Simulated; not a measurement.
# Sn3O4F3S, a composed functional: a self-consistent calculation at fixed positions

Program: an electronic-structure code (development build), plane waves with its own PAW datasets. The cell is a known structure type with other elements put in, at an estimated volume. It was generated, and needn't be a real material.

## Input

Lengths are in Å, energies in eV and positions fractional. Keys for the starting density, mixing and convergence are left out.

```yaml
crystal:
  lattice:
    - [5.896182, 3.404159, 1.553105]
    - [-5.896182, 3.404159, 1.553105]
    - [0.0, -6.808327, 1.553105]
  atoms:
    - { symbol: Sn, position: [0.6333, 0.6295, 0.2732] }
    - { symbol: Sn, position: [0.2732, 0.6333, 0.6295] }
    - { symbol: Sn, position: [0.6295, 0.2732, 0.6333] }
    - { symbol: O, position: [0.183, 0.181, 0.978] }
    - { symbol: O, position: [0.978, 0.183, 0.181] }
    - { symbol: O, position: [0.181, 0.978, 0.183] }
    - { symbol: F, position: [0.363, 0.488, 0.824] }
    - { symbol: F, position: [0.824, 0.363, 0.488] }
    - { symbol: F, position: [0.488, 0.824, 0.363] }
    - { symbol: O, position: [0.648, 0.648, 0.648] }
    - { symbol: S, position: [0.0, 0.0, 0.0] }
kpoints:
  mp_grid: { grid: [4, 4, 4], shift: [0.5, 0.5, 0.5] }
magnetization:
  spin_polarized: false
scf:
  occupations: { method: gaussian, width: 0.2296 }
  lower_state_search: "off"
hamiltonian:
  pseudopotentials: { kind: paw }
  xc: { exchange: rpw86, correlation: lyp }
basis:
  ecutwfc: 420
```

## Result

- Free energy: -23868.8590 eV per cell, -2169.8963 eV per atom (its zero depends on the PAW datasets)
- Energy extrapolated to zero smearing: -23868.7920 eV per cell
- Valence electrons: 93
- k-points at the start of the run: 12
- Spin: not polarised

Electrons near each atom are the smooth valence density's integral over a sphere (radii in Å: Sn 1.40, O 0.95, F 0.96, S 1.32). The spheres may overlap, only waves up to 11 Å⁻¹ are summed, and the values aren't ionic charges.

| Atom | Electrons |
|---|---|
| Sn 1 | 12.17 |
| Sn 2 | 12.17 |
| Sn 3 | 12.17 |
| O 4 | 5.97 |
| O 5 | 5.97 |
| O 6 | 5.97 |
| F 7 | 6.72 |
| F 8 | 6.72 |
| F 9 | 6.72 |
| O 10 | 5.77 |
| S 11 | 9.35 |

Long-wave Fourier components of the smooth valence density, as its integral over the cell times exp(-iG·r), in electrons:

| h k l | d, Å | Re | Im |
|---|---|---|---|
| 0 1 -1 | 5.896 | 10.6 | 8.13 |
| 1 0 -1 | 5.896 | 10.6 | -8.13 |
| 1 -1 0 | 5.896 | 10.6 | 8.13 |
| 0 0 1 | 4.239 | -12.8 | 0.77 |
| 0 1 0 | 4.239 | -12.8 | 0.77 |
| 1 0 0 | 4.239 | -12.8 | 0.77 |
| 1 1 -1 | 3.442 | 21.4 | -8.82 |
| 1 -1 1 | 3.442 | 21.4 | -8.82 |
| 1 -1 -1 | 3.442 | 21.4 | 8.82 |
| 1 1 -2 | 3.404 | -8.71 | 20.9 |
| 1 -2 1 | 3.404 | -8.71 | 20.9 |
| 2 -1 -1 | 3.404 | -8.71 | -20.9 |
| 0 1 -2 | 2.972 | 11.3 | -13.0 |
| 0 2 -1 | 2.972 | 10.9 | -3.27 |

This state isn't known to be the ground state.
